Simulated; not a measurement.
# Ru2Cr6, r2SCAN with spin-orbit coupling: a self-consistent calculation at fixed positions

Program: an electronic-structure code (development build), plane waves with its own PAW datasets. The cell is a known structure type with other elements put in, then strained and with its atoms displaced. It was generated, and needn't be a real material.

## Input

Lengths are in Å, energies in eV and positions fractional. Keys for the starting density, mixing and convergence are left out.

```yaml
crystal:
  lattice:
    - [4.595228, -0.032521, 0.010802]
    - [-0.032521, 4.603966, 0.041602]
    - [0.010802, 0.041602, 4.604299]
  atoms:
    - { symbol: Ru, position: [0.004912, 0.978142, 0.004588] }
    - { symbol: Ru, position: [0.507578, 0.485997, 0.493174] }
    - { symbol: Cr, position: [0.288482, 0.015342, 0.511241] }
    - { symbol: Cr, position: [0.492603, 0.76614, 0.00841] }
    - { symbol: Cr, position: [0.749038, 0.988459, 0.505527] }
    - { symbol: Cr, position: [0.525838, 0.264848, 0.989296] }
    - { symbol: Cr, position: [0.967778, 0.494185, 0.748443] }
    - { symbol: Cr, position: [0.99654, 0.515936, 0.2495] }
kpoints:
  mp_grid: { grid: [4, 4, 4], shift: [0.0, 0.5, 0.0] }
magnetization:
  noncollinear: true
  spin_orbit: true
scf:
  occupations: { method: cold, width: 0.0324 }
hamiltonian:
  pseudopotentials: { kind: paw_fr }
  xc: r2scan
basis:
  ecutwfc: 500
```

## Result

- Free energy: -32055.8133 eV per cell, -4006.9767 eV per atom (its zero depends on the PAW datasets)
- Energy extrapolated to zero smearing: -32055.8134 eV per cell
- Valence electrons: 116
- k-points at the start of the run: 32
- Spin: spinor wavefunctions, with every site's spin moment under 0.01 μB

Electrons near each atom are the smooth valence density's integral over a sphere (radii in Å: Ru 1.40, Cr 1.40). The spheres may overlap, only waves up to 11 Å⁻¹ are summed, and the values aren't ionic charges.

| Atom | Electrons |
|---|---|
| Ru 1 | 15.62 |
| Ru 2 | 15.72 |
| Cr 3 | 14.05 |
| Cr 4 | 14.00 |
| Cr 5 | 14.07 |
| Cr 6 | 14.00 |
| Cr 7 | 13.99 |
| Cr 8 | 13.99 |

Long-wave Fourier components of the smooth valence density, as the integral over the cell of the density times exp(-iG·r), in electrons:

| h k l | d, Å | Re | Im |
|---|---|---|---|
| 0 0 1 | 4.604 | -0.08 | 0.49 |
| 0 1 0 | 4.603 | 0.00 | 1.08 |
| 1 0 0 | 4.595 | -2.93 | 4.50 |
| 0 1 1 | 3.285 | 3.63 | 3.63 |
| 1 -1 0 | 3.275 | -2.09 | -6.06 |
| 1 0 1 | 3.260 | 1.87 | -0.36 |
| 1 0 -1 | 3.244 | 4.98 | 0.36 |
| 1 1 0 | 3.229 | -1.04 | 0.17 |
| 0 1 -1 | 3.226 | -1.62 | 1.53 |
| 1 -1 -1 | 2.681 | -2.77 | 0.18 |
| 1 1 1 | 2.664 | 7.32 | -0.62 |
| 1 -1 1 | 2.657 | 0.48 | -1.02 |
| 1 1 -1 | 2.624 | 3.24 | 0.26 |
| 0 0 2 | 2.302 | 29.3 | -1.39 |

A later search on this cell and these settings reached a state 44 meV per atom lower, so the state above isn't the ground state.
